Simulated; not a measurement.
# BaTe, a composed functional: a self-consistent calculation at fixed positions

Program: an electronic-structure code (development build), plane waves with its own PAW datasets. The cell matches entry 1010423 of the Crystallography Open Database, at 0.974 times its volume per atom.

## Input

Lengths are in Å, energies in eV and positions fractional. Keys for the starting density, mixing and convergence are left out.

```yaml
crystal:
  lattice:
    - [0.0, 3.3804166, 3.3804166]
    - [3.3804166, 0.0, 3.3804166]
    - [3.3804166, 3.3804166, 0.0]
  atoms:
    - { symbol: Ba, position: [0.0, 0.0, 0.0] }
    - { symbol: Te, position: [0.5, 0.5, 0.5] }
kpoints:
  mp_grid: { grid: [5, 5, 5], shift: [0.0, 0.0, 0.0] }
magnetization:
  spin_polarized: false
scf:
  occupations: { method: fermi_dirac, width: 0.0195 }
  lower_state_search: "off"
hamiltonian:
  pseudopotentials: { kind: paw }
  xc: { exchange: { pbe: 0.36, slater: 0.64 }, correlation: pbe }
basis:
  ecutwfc: 420
```

## Result

- Free energy: -12647.4390 eV per cell, -6323.7195 eV per atom (its zero depends on the PAW datasets)
- Energy extrapolated to zero smearing: -12647.4390 eV per cell
- Valence electrons: 26
- k-points at the start of the run: 10
- Spin: not polarised

Electrons near each atom are the smooth valence density's integral over a sphere (radii in Å: Ba 1.40, Te 1.40). The spheres may overlap, only waves up to 11 Å⁻¹ are summed, and the values aren't ionic charges.

| Atom | Electrons |
|---|---|
| Ba 1 | 7.38 |
| Te 2 | 14.21 |

Long-wave Fourier components of the smooth valence density, as its integral over the cell times exp(-iG·r), in electrons:

| h k l | d, Å | Re | Im |
|---|---|---|---|
| 0 0 1 | 3.903 | -6.46 | 0.00 |
| 0 1 0 | 3.903 | -6.46 | 0.00 |
| 1 0 0 | 3.903 | -6.46 | 0.00 |
| 1 1 1 | 3.903 | -6.46 | 0.00 |
| 0 1 1 | 3.380 | 14.6 | 0.00 |
| 1 0 1 | 3.380 | 14.6 | 0.00 |
| 1 1 0 | 3.380 | 14.6 | 0.00 |
| 1 2 1 | 2.390 | 9.41 | 0.00 |
| 2 1 1 | 2.390 | 9.41 | 0.00 |
| 0 1 -1 | 2.390 | 9.41 | 0.00 |
| 1 0 -1 | 2.390 | 9.41 | 0.00 |
| 1 1 2 | 2.390 | 9.41 | 0.00 |
| 1 -1 0 | 2.390 | 9.41 | 0.00 |
| 0 1 2 | 2.038 | -4.98 | 0.00 |

This state isn't known to be the ground state.
